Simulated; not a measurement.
# La2Co2GeC, r2SCAN: a self-consistent calculation at fixed positions

Program: an electronic-structure code (development build), plane waves with its own PAW datasets. The cell is a known structure type with other elements put in, at an estimated volume. It was generated, and needn't be a real material.

## Input

Lengths are in Å, energies in eV and positions fractional. Keys for the starting density, mixing and convergence are left out.

```yaml
crystal:
  lattice:
    - [-2.120226, 3.099237, 4.60672]
    - [4.240453, 0.0, 0.0]
    - [2.120226, 3.099237, -4.60672]
  atoms:
    - { symbol: La, position: [0.18923, 0.68923, 0.81077] }
    - { symbol: La, position: [0.81077, 0.31077, 0.18923] }
    - { symbol: Co, position: [0.29332, 0.0, 0.29332] }
    - { symbol: Co, position: [0.70668, 0.0, 0.70668] }
    - { symbol: Ge, position: [0.5, 0.5, 0.5] }
    - { symbol: C, position: [0.0, 0.0, 0.0] }
kpoints:
  mp_grid: { grid: [4, 5, 4], shift: [0.0, 0.5, 0.0] }
magnetization:
  spin_polarized: false
scf:
  occupations: { method: fermi_dirac }
  lower_state_search: "off"
hamiltonian:
  pseudopotentials: { kind: paw }
  xc: r2scan
basis:
  ecutwfc: 500
```

## Result

- Free energy: -27349.2660 eV per cell, -4558.2110 eV per atom (its zero depends on the PAW datasets)
- Energy extrapolated to zero smearing: -27349.1859 eV per cell
- Valence electrons: 74
- k-points at the start of the run: 27
- Spin: not polarised

Electrons near each atom are the smooth valence density's integral over a sphere (radii in Å: La 1.40, Co 1.39, Ge 1.40, C 1.06). The spheres may overlap, only waves up to 11 Å⁻¹ are summed, and the values aren't ionic charges.

| Atom | Electrons |
|---|---|
| La 1 | 8.18 |
| La 2 | 8.18 |
| Co 3 | 17.11 |
| Co 4 | 17.11 |
| Ge 5 | 13.10 |
| C 6 | 3.86 |

Long-wave Fourier components of the smooth valence density, as its integral over the cell times exp(-iG·r), in electrons:

| h k l | d, Å | Re | Im |
|---|---|---|---|
| 0 0 1 | 5.143 | -11.4 | 0.00 |
| 1 0 0 | 5.143 | -11.4 | 0.00 |
| 1 0 -1 | 4.607 | 35.0 | 0.00 |
| 1 -1 -1 | 3.852 | 15.9 | 0.00 |
| 0 1 0 | 3.852 | 15.9 | 0.00 |
| 0 1 1 | 3.500 | -4.05 | 0.00 |
| 1 -1 0 | 3.500 | -4.05 | 0.00 |
| 1 0 1 | 3.099 | -1.28 | 0.00 |
| 0 1 -1 | 2.787 | 9.99 | 0.00 |
| 1 -1 -2 | 2.787 | 9.99 | 0.00 |
| 2 -1 -1 | 2.787 | 9.99 | 0.00 |
| 1 1 0 | 2.787 | 9.99 | 0.00 |
| 1 0 -2 | 2.752 | -19.6 | 0.00 |
| 2 0 -1 | 2.752 | -19.6 | 0.00 |

This state isn't known to be the ground state.
